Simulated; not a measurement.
# K4I4, a composed functional: a self-consistent calculation at fixed positions

Program: an electronic-structure code (development build), plane waves with its own PAW datasets. The cell is strained, with displaced atoms. It was generated, and needn't be a real material.

## Input

Lengths are in Å, energies in eV and positions fractional. Keys for the starting density, mixing and convergence are left out.

```yaml
crystal:
  lattice:
    - [-3.47526, 3.420978, 6.792279]
    - [3.381725, -3.446429, 6.758237]
    - [3.402397, 3.407607, -0.029746]
  atoms:
    - { symbol: K, position: [0.996852, 0.016615, 0.999187] }
    - { symbol: K, position: [0.99576, 0.497844, 0.509701] }
    - { symbol: K, position: [0.4922, 0.010577, 0.495941] }
    - { symbol: K, position: [0.511855, 0.488677, 0.997485] }
    - { symbol: I, position: [0.242961, 0.255123, 0.007326] }
    - { symbol: I, position: [0.258681, 0.743739, 0.49482] }
    - { symbol: I, position: [0.748559, 0.231092, 0.465898] }
    - { symbol: I, position: [0.751965, 0.746608, 0.986322] }
kpoints:
  mp_grid: { grid: [3, 3, 4], shift: [0.0, 0.0, 0.0] }
magnetization:
  spin_polarized: false
scf:
  occupations: { method: fermi_dirac }
  lower_state_search: "off"
hamiltonian:
  pseudopotentials: { kind: paw }
  xc: { exchange: pbe, correlation: lda }
basis:
  ecutwfc: 420
```

## Result

- Free energy: -36540.4770 eV per cell, -4567.5596 eV per atom (its zero depends on the PAW datasets)
- Energy extrapolated to zero smearing: -36540.4770 eV per cell
- Valence electrons: 104
- k-points at the start of the run: 19
- Spin: not polarised

Electrons near each atom are the smooth valence density's integral over a sphere (radii in Å: K 1.40, I 1.40). The spheres may overlap, only waves up to 11 Å⁻¹ are summed, and the values aren't ionic charges.

| Atom | Electrons |
|---|---|
| K 1 | 7.86 |
| K 2 | 7.85 |
| K 3 | 7.86 |
| K 4 | 7.86 |
| I 5 | 15.21 |
| I 6 | 15.19 |
| I 7 | 15.23 |
| I 8 | 15.20 |

Long-wave Fourier components of the smooth valence density, as its integral over the cell times exp(-iG·r), in electrons:

| h k l | d, Å | Re | Im |
|---|---|---|---|
| 1 0 0 | 7.916 | -0.08 | 0.59 |
| 0 1 0 | 7.863 | 0.36 | -1.87 |
| 1 1 0 | 6.775 | -0.14 | 0.55 |
| 1 -1 0 | 4.852 | 0.02 | 2.37 |
| 0 0 1 | 4.815 | 0.27 | -2.44 |
| 1 0 -1 | 4.125 | 0.96 | 0.46 |
| 0 1 -1 | 4.122 | 2.29 | -0.07 |
| 2 1 0 | 4.106 | -3.38 | -0.24 |
| 1 0 1 | 4.103 | 2.14 | 1.48 |
| 0 1 1 | 4.091 | -5.62 | -1.91 |
| 1 2 0 | 4.084 | 3.35 | -0.36 |
| 2 0 0 | 3.958 | -25.1 | 0.60 |
| 1 1 -1 | 3.948 | -25.0 | 1.59 |
| 0 2 0 | 3.932 | -24.8 | -4.69 |

This state isn't known to be the ground state.
